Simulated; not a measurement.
# Yb4In2Ge4, a composed functional: a self-consistent calculation at fixed positions

Program: an electronic-structure code (development build), plane waves with its own PAW datasets. The cell matches entry 4000654 of the Crystallography Open Database, at 1.048 times its volume per atom.

## Input

Lengths are in Å, energies in eV and positions fractional. Keys for the starting density, mixing and convergence are left out.

```yaml
crystal:
  lattice:
    - [7.3110666, 0.0, 0.0]
    - [0.0, 7.3110666, 0.0]
    - [0.0, 0.0, 4.36988194]
  atoms:
    - { symbol: Yb, position: [0.17477, 0.67477, 0.5] }
    - { symbol: Yb, position: [0.32523, 0.17477, 0.5] }
    - { symbol: Yb, position: [0.82523, 0.32523, 0.5] }
    - { symbol: Yb, position: [0.67477, 0.82523, 0.5] }
    - { symbol: In, position: [0.0, 0.0, 0.0] }
    - { symbol: In, position: [0.5, 0.5, 0.0] }
    - { symbol: Ge, position: [0.377, 0.877, 0.0] }
    - { symbol: Ge, position: [0.123, 0.377, 0.0] }
    - { symbol: Ge, position: [0.623, 0.123, 0.0] }
    - { symbol: Ge, position: [0.877, 0.623, 0.0] }
kpoints:
  mp_grid: { grid: [3, 3, 4], shift: [0.0, 0.0, 0.5] }
magnetization:
  spin_polarized: false
scf:
  occupations: { method: fermi_dirac }
  lower_state_search: standard
hamiltonian:
  pseudopotentials: { kind: paw }
  xc: { exchange: r2scan, correlation: pbe }
basis:
  ecutwfc: 500
```

## Result

- Free energy: -83654.0720 eV per cell, -8365.4072 eV per atom (its zero depends on the PAW datasets)
- Energy extrapolated to zero smearing: -83653.8757 eV per cell
- Valence electrons: 178
- k-points at the start of the run: 6
- Spin: not polarised

Electrons near each atom are the smooth valence density's integral over a sphere (radii in Å: Yb 1.40, In 1.40, Ge 1.40). The spheres may overlap, only waves up to 11 Å⁻¹ are summed, and the values aren't ionic charges.

| Atom | Electrons |
|---|---|
| Yb 1 | 22.02 |
| Yb 2 | 22.02 |
| Yb 3 | 22.02 |
| Yb 4 | 22.02 |
| In 5 | 11.39 |
| In 6 | 11.39 |
| Ge 7 | 13.08 |
| Ge 8 | 13.08 |
| Ge 9 | 13.08 |
| Ge 10 | 13.08 |

Long-wave Fourier components of the smooth valence density, as its integral over the cell times exp(-iG·r), in electrons:

| h k l | d, Å | Re | Im |
|---|---|---|---|
| 1 1 0 | 5.170 | -20.9 | 0.00 |
| 1 -1 0 | 5.170 | -20.9 | 0.00 |
| 0 0 1 | 4.370 | -12.7 | 0.00 |
| 0 2 0 | 3.655 | -23.9 | 0.00 |
| 2 0 0 | 3.655 | -23.9 | 0.00 |
| 1 1 1 | 3.337 | 9.82 | 0.00 |
| 1 1 -1 | 3.337 | 9.82 | 0.00 |
| 1 -1 1 | 3.337 | 9.82 | 0.00 |
| 1 -1 -1 | 3.337 | 9.82 | 0.00 |
| 1 2 0 | 3.270 | -21.1 | 0.00 |
| 1 -2 0 | 3.270 | 21.1 | 0.00 |
| 2 1 0 | 3.270 | 21.1 | 0.00 |
| 2 -1 0 | 3.270 | -21.1 | 0.00 |
| 0 2 1 | 2.804 | 52.0 | 0.00 |

This state isn't known to be the ground state.
